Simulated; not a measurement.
# Mg2C2O6, a composed functional: a self-consistent calculation at fixed positions

Program: an electronic-structure code (development build), plane waves with its own PAW datasets. The cell matches entry 9000972 of the Crystallography Open Database, at 0.973 times its volume per atom.

## Input

Lengths are in Å, energies in eV and positions fractional. Keys for the starting density, mixing and convergence are left out.

```yaml
crystal:
  lattice:
    - [2.29817902, 1.32685036, 4.97551051]
    - [-2.29817902, 1.32685036, 4.97551051]
    - [0.0, -2.65371063, 4.97551051]
  atoms:
    - { symbol: Mg, position: [0.0, 0.0, 0.0] }
    - { symbol: Mg, position: [0.5, 0.5, 0.5] }
    - { symbol: C, position: [0.25, 0.25, 0.25] }
    - { symbol: C, position: [0.75, 0.75, 0.75] }
    - { symbol: O, position: [0.5275, 0.9725, 0.25] }
    - { symbol: O, position: [0.25, 0.5275, 0.9725] }
    - { symbol: O, position: [0.9725, 0.25, 0.5275] }
    - { symbol: O, position: [0.4725, 0.0275, 0.75] }
    - { symbol: O, position: [0.75, 0.4725, 0.0275] }
    - { symbol: O, position: [0.0275, 0.75, 0.4725] }
kpoints:
  mp_grid: { grid: [5, 5, 5], shift: [0.5, 0.5, 0.5] }
magnetization:
  spin_polarized: false
scf:
  occupations: { method: fermi_dirac }
  lower_state_search: "off"
hamiltonian:
  pseudopotentials: { kind: paw }
  xc: { exchange: r2scan, correlation: pbesol }
basis:
  ecutwfc: 500
```

## Result

- Free energy: -7787.9689 eV per cell, -778.7969 eV per atom (its zero depends on the PAW datasets)
- Energy extrapolated to zero smearing: -7787.9689 eV per cell
- Valence electrons: 64
- k-points at the start of the run: 19
- Spin: not polarised

Electrons near each atom are the smooth valence density's integral over a sphere (radii in Å: Mg 1.40, C 1.06, O 0.95). The spheres may overlap, only waves up to 11 Å⁻¹ are summed, and the values aren't ionic charges.

| Atom | Electrons |
|---|---|
| Mg 1 | 9.51 |
| Mg 2 | 9.51 |
| C 3 | 6.07 |
| C 4 | 6.07 |
| O 5 | 6.08 |
| O 6 | 6.08 |
| O 7 | 6.08 |
| O 8 | 6.08 |
| O 9 | 6.08 |
| O 10 | 6.08 |

Long-wave Fourier components of the smooth valence density, as its integral over the cell times exp(-iG·r), in electrons:

| h k l | d, Å | Re | Im |
|---|---|---|---|
| 1 0 1 | 3.512 | 4.09 | 0.00 |
| 0 1 1 | 3.512 | 4.09 | 0.00 |
| 1 1 0 | 3.512 | 4.09 | 0.00 |
| 1 1 2 | 2.722 | 22.6 | 0.00 |
| 2 1 1 | 2.722 | 22.6 | 0.00 |
| 1 2 1 | 2.722 | 22.6 | 0.00 |
| 2 2 2 | 2.488 | -13.8 | 0.00 |
| 0 1 -1 | 2.298 | 5.84 | 0.00 |
| 1 0 -1 | 2.298 | 5.84 | 0.00 |
| 1 -1 0 | 2.298 | 5.84 | 0.00 |
| 1 0 2 | 2.086 | 15.1 | 0.00 |
| 0 1 2 | 2.086 | -15.1 | 0.00 |
| 2 0 1 | 2.086 | -15.1 | 0.00 |
| 2 1 0 | 2.086 | 15.1 | 0.00 |

This state isn't known to be the ground state.
